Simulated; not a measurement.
# Ga4YCs, LDA with spin-orbit coupling: a self-consistent calculation at fixed positions

Program: an electronic-structure code (development build), plane waves with its own PAW datasets. The cell is a known structure type with other elements put in, at an estimated volume. It was generated, and needn't be a real material.

## Input

Lengths are in Å, energies in eV and positions fractional. Keys for the starting density, mixing and convergence are left out.

```yaml
crystal:
  lattice:
    - [4.755685, 0.0, 0.0]
    - [-2.377843, 4.118546, 0.0]
    - [0.0, 0.0, 7.570229]
  atoms:
    - { symbol: Ga, position: [0.6667, 0.3333, 0.22249] }
    - { symbol: Ga, position: [0.6666, 0.3333, 0.77751] }
    - { symbol: Ga, position: [0.3333, 0.6667, 0.30839] }
    - { symbol: Ga, position: [0.3334, 0.6667, 0.69161] }
    - { symbol: "Y", position: [0.0, 0.0, 0.0] }
    - { symbol: Cs, position: [0.0, 0.0, 0.5] }
kpoints:
  mp_grid: { grid: [5, 5, 3], shift: [0.0, 0.0, 0.5] }
magnetization:
  noncollinear: true
  spin_orbit: true
scf:
  occupations: { method: fermi_dirac }
hamiltonian:
  pseudopotentials: { kind: paw_fr }
  xc: lda
basis:
  ecutwfc: 420
```

## Result

- Free energy: -24083.5531 eV per cell, -4013.9255 eV per atom (its zero depends on the PAW datasets)
- Energy extrapolated to zero smearing: -24083.5334 eV per cell
- Valence electrons: 72
- k-points at the start of the run: 24
- Spin: spinor wavefunctions, with every site's spin moment under 0.01 μB

Electrons near each atom are the smooth valence density's integral over a sphere (radii in Å: Ga 1.40, Y 1.40, Cs 1.40). The spheres may overlap, only waves up to 11 Å⁻¹ are summed, and the values aren't ionic charges.

| Atom | Electrons |
|---|---|
| Ga 1 | 11.94 |
| Ga 2 | 11.94 |
| Ga 3 | 11.93 |
| Ga 4 | 11.93 |
| Y 5 | 8.73 |
| Cs 6 | 6.84 |

Long-wave Fourier components of the smooth valence density, as its integral over the cell times exp(-iG·r), in electrons:

| h k l | d, Å | Re | Im |
|---|---|---|---|
| 0 0 1 | 7.570 | -2.50 | 0.00 |
| 0 1 0 | 4.119 | -9.26 | -0.04 |
| 1 0 0 | 4.119 | -9.27 | 0.04 |
| 1 -1 0 | 4.119 | -9.27 | -0.04 |
| 0 0 2 | 3.785 | -23.3 | 0.00 |
| 0 1 1 | 3.618 | 3.97 | -9.24 |
| 0 1 -1 | 3.618 | 3.97 | -9.24 |
| 1 -1 1 | 3.618 | 3.97 | -9.23 |
| 1 -1 -1 | 3.618 | 3.97 | -9.26 |
| 1 0 1 | 3.618 | 3.97 | 9.23 |
| 1 0 -1 | 3.618 | 3.97 | 9.26 |
| 0 1 2 | 2.787 | 21.9 | 3.01 |
| 0 1 -2 | 2.787 | 21.9 | 3.01 |
| 1 0 2 | 2.787 | 21.9 | -3.00 |

This state isn't known to be the ground state.
